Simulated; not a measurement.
# V2O2Cl2, HSE06: a self-consistent calculation at fixed positions

Program: an electronic-structure code (development build), plane waves with its own PAW datasets. The cell is a known structure type with other elements put in, at an estimated volume. It was generated, and needn't be a real material.

## Input

Lengths are in Å, energies in eV and positions fractional. Keys for the starting density, mixing and convergence are left out.

```yaml
crystal:
  lattice:
    - [3.645401, 0.0, 0.0]
    - [0.0, 3.263962, 0.0]
    - [0.0, 0.0, 8.135763]
  atoms:
    - { symbol: V, position: [0.25, 0.25, 0.104], spin: 2.0 }
    - { symbol: V, position: [0.75, 0.75, 0.896], spin: -2.0 }
    - { symbol: O, position: [0.25, 0.75, 0.963] }
    - { symbol: O, position: [0.75, 0.25, 0.037] }
    - { symbol: Cl, position: [0.25, 0.75, 0.328] }
    - { symbol: Cl, position: [0.75, 0.25, 0.672] }
kpoints:
  mp_grid: { grid: [5, 6, 3], shift: [0, 0, 0] }
magnetization:
  spin_polarized: true
scf:
  occupations: { method: gaussian, width: 0.0316 }
hamiltonian:
  pseudopotentials: { kind: paw }
  xc: hse06
basis:
  ecutwfc: 420
```

## Result

- Free energy: -9124.8492 eV per cell, -1520.8082 eV per atom (its zero depends on the PAW datasets)
- Energy extrapolated to zero smearing: -9124.8492 eV per cell
- Valence electrons: 52
- k-points at the start of the run: 24
- Spin: collinear
- Total spin moment of the cell: about 0.0 μB

Electrons near each atom are the smooth valence density's integral over a sphere (radii in Å: V 1.40, O 0.95, Cl 1.28). The spheres may overlap, only waves up to 11 Å⁻¹ are summed, and the values aren't ionic charges. The spin moments are the program's own, from other spheres that don't overlap.

| Atom | Electrons | Spin moment, μB |
|---|---|---|
| V 1 | 12.86 | 1.47 |
| V 2 | 12.86 | -1.47 |
| O 3 | 5.92 | 0.01 |
| O 4 | 5.92 | -0.01 |
| Cl 5 | 6.26 | 0.00 |
| Cl 6 | 6.26 | 0.00 |

Long-wave Fourier components of the smooth valence density, as its integral over the cell times exp(-iG·r), in electrons:

| h k l | d, Å | Re | Im |
|---|---|---|---|
| 0 0 1 | 8.136 | 24.2 | 0.00 |
| 0 0 2 | 4.068 | 8.96 | 0.00 |
| 1 0 1 | 3.327 | -15.6 | 0.00 |
| 1 0 -1 | 3.327 | 15.6 | 0.00 |
| 0 1 1 | 3.029 | -5.72 | 0.00 |
| 0 1 -1 | 3.029 | 5.72 | 0.00 |
| 1 0 2 | 2.715 | -6.19 | 0.00 |
| 1 0 -2 | 2.715 | 6.19 | 0.00 |
| 0 0 3 | 2.712 | 6.72 | 0.00 |
| 0 1 2 | 2.546 | -21.9 | 0.00 |
| 0 1 -2 | 2.546 | 21.9 | 0.00 |
| 1 1 0 | 2.432 | -1.46 | 0.00 |
| 1 -1 0 | 2.432 | 1.46 | 0.00 |
| 1 1 1 | 2.330 | -5.47 | 0.00 |

This state isn't known to be the ground state. A hybrid can settle in a wrong state on a partly filled d or f shell, so these values are doubtful.
